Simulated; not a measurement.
# Co2MnGa, r2SCAN: a self-consistent calculation at fixed positions

Program: an electronic-structure code (development build), plane waves with its own PAW datasets. The cell is a known structure type with other elements put in, at an estimated volume. It was generated, and needn't be a real material.

## Input

Lengths are in Å, energies in eV and positions fractional. Keys for the starting density, mixing and convergence are left out.

```yaml
crystal:
  lattice:
    - [0.0, 2.8906, 2.8906]
    - [2.8906, 0.0, 2.8906]
    - [2.8906, 2.8906, 0.0]
  atoms:
    - { symbol: Co, position: [0.25, 0.25, 0.25] }
    - { symbol: Co, position: [0.75, 0.75, 0.75] }
    - { symbol: Mn, position: [0.0, 0.0, 0.0] }
    - { symbol: Ga, position: [0.5, 0.5, 0.5] }
kpoints:
  mp_grid: { grid: [5, 5, 5], shift: [0.0, 0.0, 0.0] }
magnetization:
  spin_polarized: false
scf:
  occupations: { method: methfessel_paxton, width: 0.0796 }
  lower_state_search: "off"
hamiltonian:
  pseudopotentials: { kind: paw }
  xc: r2scan
basis:
  ecutwfc: 500
```

## Result

- Free energy: -17955.5897 eV per cell, -4488.8974 eV per atom (its zero depends on the PAW datasets)
- Energy extrapolated to zero smearing: -17955.5897 eV per cell
- Valence electrons: 62
- k-points at the start of the run: 10
- Spin: not polarised

Electrons near each atom are the smooth valence density's integral over a sphere (radii in Å: Co 1.39, Mn 1.40, Ga 1.40). The spheres may overlap, only waves up to 11 Å⁻¹ are summed, and the values aren't ionic charges.

| Atom | Electrons |
|---|---|
| Co 1 | 16.79 |
| Co 2 | 16.79 |
| Mn 3 | 14.58 |
| Ga 4 | 12.36 |

Long-wave Fourier components of the smooth valence density, as its integral over the cell times exp(-iG·r), in electrons:

| h k l | d, Å | Re | Im |
|---|---|---|---|
| 0 0 1 | 3.338 | 1.45 | 0.00 |
| 0 1 0 | 3.338 | 1.45 | 0.00 |
| 1 0 0 | 3.338 | 1.45 | 0.00 |
| 1 1 1 | 3.338 | 1.45 | 0.00 |
| 0 1 1 | 2.891 | -5.72 | 0.00 |
| 1 0 1 | 2.891 | -5.72 | 0.00 |
| 1 1 0 | 2.891 | -5.72 | 0.00 |
| 0 1 -1 | 2.044 | 34.1 | 0.00 |
| 1 0 -1 | 2.044 | 34.1 | 0.00 |
| 1 1 2 | 2.044 | 34.1 | 0.00 |
| 1 2 1 | 2.044 | 34.1 | 0.00 |
| 1 -1 0 | 2.044 | 34.1 | 0.00 |
| 2 1 1 | 2.044 | 34.1 | 0.00 |
| 0 1 2 | 1.743 | 0.16 | 0.00 |

This state isn't known to be the ground state.
